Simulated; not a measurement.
# Lu2Co4, a composed functional: a self-consistent calculation at fixed positions

Program: an electronic-structure code (development build), plane waves with its own PAW datasets. The cell is a known structure type with other elements put in, at an estimated volume. It was generated, and needn't be a real material.

## Input

Lengths are in Å, energies in eV and positions fractional. Keys for the starting density, mixing and convergence are left out.

```yaml
crystal:
  lattice:
    - [0.0, 3.55284, 3.55284]
    - [3.55284, 0.0, 3.55284]
    - [3.55284, 3.55284, 0.0]
  atoms:
    - { symbol: Lu, position: [0.0, 0.0, 0.0] }
    - { symbol: Lu, position: [0.25, 0.25, 0.25] }
    - { symbol: Co, position: [0.625, 0.625, 0.625] }
    - { symbol: Co, position: [0.125, 0.625, 0.625] }
    - { symbol: Co, position: [0.625, 0.625, 0.125] }
    - { symbol: Co, position: [0.625, 0.125, 0.625] }
kpoints:
  mp_grid: { grid: [3, 3, 3], shift: [0, 0, 0] }
magnetization:
  spin_polarized: false
scf:
  occupations: { method: gaussian, width: 0.2006 }
hamiltonian:
  pseudopotentials: { kind: paw }
  xc:
    exchange: pbe
    correlation: pbe
    exx: { coeff: 0.27, omega: 0.32 }
basis:
  ecutwfc: 420
```

## Result

The hybrid ran on the mesh above. Its free energy and density were then corrected to a 5×5×5 mesh, by adding the change that a PBE run showed between the two meshes.

- Free energy: -49957.5718 eV per cell, -8326.2620 eV per atom (its zero depends on the PAW datasets)
- Valence electrons: 118
- k-points at the start of the run: 4
- Spin: not polarised

Electrons near each atom are the smooth valence density's integral over a sphere (radii in Å: Lu 1.40, Co 1.39). The spheres may overlap, only waves up to 11 Å⁻¹ are summed, and the values aren't ionic charges.

| Atom | Electrons |
|---|---|
| Lu 1 | 22.87 |
| Lu 2 | 22.87 |
| Co 3 | 16.83 |
| Co 4 | 16.83 |
| Co 5 | 16.83 |
| Co 6 | 16.83 |

Long-wave Fourier components of the smooth valence density, as its integral over the cell times exp(-iG·r), in electrons:

| h k l | d, Å | Re | Im |
|---|---|---|---|
| 0 1 0 | 4.103 | -0.41 | 0.41 |
| 1 0 0 | 4.103 | -0.41 | 0.41 |
| 1 1 1 | 4.103 | -0.41 | -0.41 |
| 0 0 1 | 4.103 | -0.41 | 0.41 |
| 0 1 -1 | 2.512 | 30.5 | 0.00 |
| 1 0 -1 | 2.512 | 30.5 | 0.00 |
| 1 2 1 | 2.512 | 30.5 | 0.00 |
| 1 -1 0 | 2.512 | 30.5 | 0.00 |
| 2 1 1 | 2.512 | 30.5 | 0.00 |
| 1 1 2 | 2.512 | 30.5 | 0.00 |
| 0 1 2 | 2.142 | 27.8 | 27.8 |
| 0 2 1 | 2.142 | 27.8 | 27.8 |
| 1 0 2 | 2.142 | 27.8 | 27.8 |
| 1 1 -1 | 2.142 | 27.8 | -27.8 |

This state isn't known to be the ground state.
